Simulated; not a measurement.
# In2Te4K2, PBE: a self-consistent calculation at fixed positions

Program: an electronic-structure code (development build), plane waves with its own PAW datasets. The cell is strained, with displaced atoms. It was generated, and needn't be a real material.

## Input

Lengths are in Å, energies in eV and positions fractional. Keys for the starting density, mixing and convergence are left out.

```yaml
crystal:
  lattice:
    - [-4.442009, 4.575271, 3.785263]
    - [4.383111, -4.408439, 3.525017]
    - [4.508251, 4.474681, -3.592922]
  atoms:
    - { symbol: In, position: [0.746971, 0.267637, 0.500017] }
    - { symbol: In, position: [0.238823, 0.735562, 0.49121] }
    - { symbol: Te, position: [0.694676, 0.207283, 0.876366] }
    - { symbol: Te, position: [0.187458, 0.343799, 0.504188] }
    - { symbol: Te, position: [0.30688, 0.800168, 0.089431] }
    - { symbol: Te, position: [0.803583, 0.669757, 0.52252] }
    - { symbol: K, position: [0.241499, 0.231883, 0.018773] }
    - { symbol: K, position: [0.754227, 0.718591, 0.999617] }
kpoints:
  mp_grid: { grid: [3, 3, 3], shift: [0.5, 0.5, 0.0] }
magnetization:
  spin_polarized: false
scf:
  occupations: { method: methfessel_paxton, width: 0.1728 }
  lower_state_search: "off"
hamiltonian:
  pseudopotentials: { kind: paw }
  xc: pbe
basis:
  ecutwfc: 420
```

## Result

- Free energy: -42195.5842 eV per cell, -5274.4480 eV per atom (its zero depends on the PAW datasets)
- Energy extrapolated to zero smearing: -42195.5845 eV per cell
- Valence electrons: 108
- k-points at the start of the run: 14
- Spin: not polarised

Electrons near each atom are the smooth valence density's integral over a sphere (radii in Å: In 1.40, Te 1.40, K 1.40). The spheres may overlap, only waves up to 11 Å⁻¹ are summed, and the values aren't ionic charges.

| Atom | Electrons |
|---|---|
| In 1 | 11.36 |
| In 2 | 11.31 |
| Te 3 | 14.05 |
| Te 4 | 14.12 |
| Te 5 | 14.01 |
| Te 6 | 14.13 |
| K 7 | 7.82 |
| K 8 | 7.83 |

Long-wave Fourier components of the smooth valence density, as the integral over the cell of the density times exp(-iG·r), in electrons:

| h k l | d, Å | Re | Im |
|---|---|---|---|
| 0 0 1 | 6.388 | -13.3 | 3.21 |
| 1 -1 0 | 6.291 | -18.2 | -2.66 |
| 1 0 0 | 5.809 | 1.42 | 0.36 |
| 1 0 -1 | 5.689 | 1.79 | -1.78 |
| 0 1 0 | 5.599 | -9.00 | 0.35 |
| 0 1 -1 | 5.563 | 7.25 | 1.94 |
| 1 -1 1 | 4.521 | 0.27 | -3.16 |
| 1 -1 -1 | 4.445 | -3.67 | -1.26 |
| 1 1 -1 | 3.652 | 14.3 | -4.26 |
| 1 0 1 | 3.595 | -28.5 | -1.46 |
| 2 -1 0 | 3.583 | 31.6 | 2.06 |
| 2 -1 -1 | 3.535 | -24.5 | -3.41 |
| 0 1 1 | 3.525 | 28.5 | 0.12 |
| 1 0 -2 | 3.510 | 23.9 | -2.62 |

This state isn't known to be the ground state.
